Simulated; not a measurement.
# BaTiO3, a composed functional: a self-consistent calculation at fixed positions

Program: an electronic-structure code (development build), plane waves with its own PAW datasets. The cell matches entry 9015236 of the Crystallography Open Database, at 0.990 times its volume per atom.

## Input

Lengths are in Å, energies in eV and positions fractional. Keys for the starting density, mixing and convergence are left out.

```yaml
crystal:
  lattice:
    - [3.99099406, 0.0, 0.0]
    - [0.01093478, 3.99097412, 0.0]
    - [0.01093478, 0.01090487, 3.99096415]
  atoms:
    - { symbol: Ba, position: [0.0, 0.0, 0.0] }
    - { symbol: Ti, position: [0.4853, 0.4853, 0.4853], spin: 1.0 }
    - { symbol: O, position: [0.5088, 0.5088, 0.0185] }
    - { symbol: O, position: [0.0185, 0.5088, 0.5088] }
    - { symbol: O, position: [0.5088, 0.0185, 0.5088] }
kpoints:
  mp_grid: { grid: [3, 3, 3], shift: [0, 0, 0] }
magnetization:
  spin_polarized: true
scf:
  occupations: { method: fermi_dirac }
hamiltonian:
  pseudopotentials: { kind: paw }
  xc:
    exchange: pbe
    correlation: pbe
    exx: [{ coeff: 0.325, omega: 1.132 }, { coeff: 0.043 }]
basis:
  ecutwfc: 420
```

## Result

The hybrid ran on the mesh above. Its free energy and density were then corrected to a 5×5×5 mesh, by adding the change that a PBE run showed between the two meshes.

- Free energy: -10163.2253 eV per cell, -2032.6451 eV per atom (its zero depends on the PAW datasets)
- Valence electrons: 40
- k-points at the start of the run: 6
- Spin: collinear, with every site's spin moment under 0.01 μB

Electrons near each atom are the smooth valence density's integral over a sphere (radii in Å: Ba 1.40, Ti 1.40, O 0.95). The spheres may overlap, only waves up to 11 Å⁻¹ are summed, and the values aren't ionic charges.

| Atom | Electrons |
|---|---|
| Ba 1 | 7.44 |
| Ti 2 | 11.94 |
| O 3 | 5.76 |
| O 4 | 5.76 |
| O 5 | 5.76 |

Long-wave Fourier components of the smooth valence density, as its integral over the cell times exp(-iG·r), in electrons:

| h k l | d, Å | Re | Im |
|---|---|---|---|
| 0 0 1 | 3.991 | -8.49 | -0.84 |
| 1 0 0 | 3.991 | -8.49 | -0.84 |
| 0 1 0 | 3.991 | -8.49 | -0.84 |
| 0 1 1 | 2.826 | 5.46 | 2.31 |
| 1 0 1 | 2.826 | 5.46 | 2.31 |
| 1 1 0 | 2.826 | 5.46 | 2.31 |
| 0 1 -1 | 2.818 | 5.45 | 0.00 |
| 1 0 -1 | 2.818 | 5.45 | 0.00 |
| 1 -1 0 | 2.818 | 5.45 | 0.00 |
| 1 1 1 | 2.311 | 7.03 | -4.07 |
| 1 1 -1 | 2.302 | 7.04 | -1.36 |
| 1 -1 1 | 2.302 | 7.04 | -1.36 |
| 1 -1 -1 | 2.302 | 7.04 | 1.36 |
| 0 0 2 | 1.996 | 14.6 | -0.53 |

This state isn't known to be the ground state.
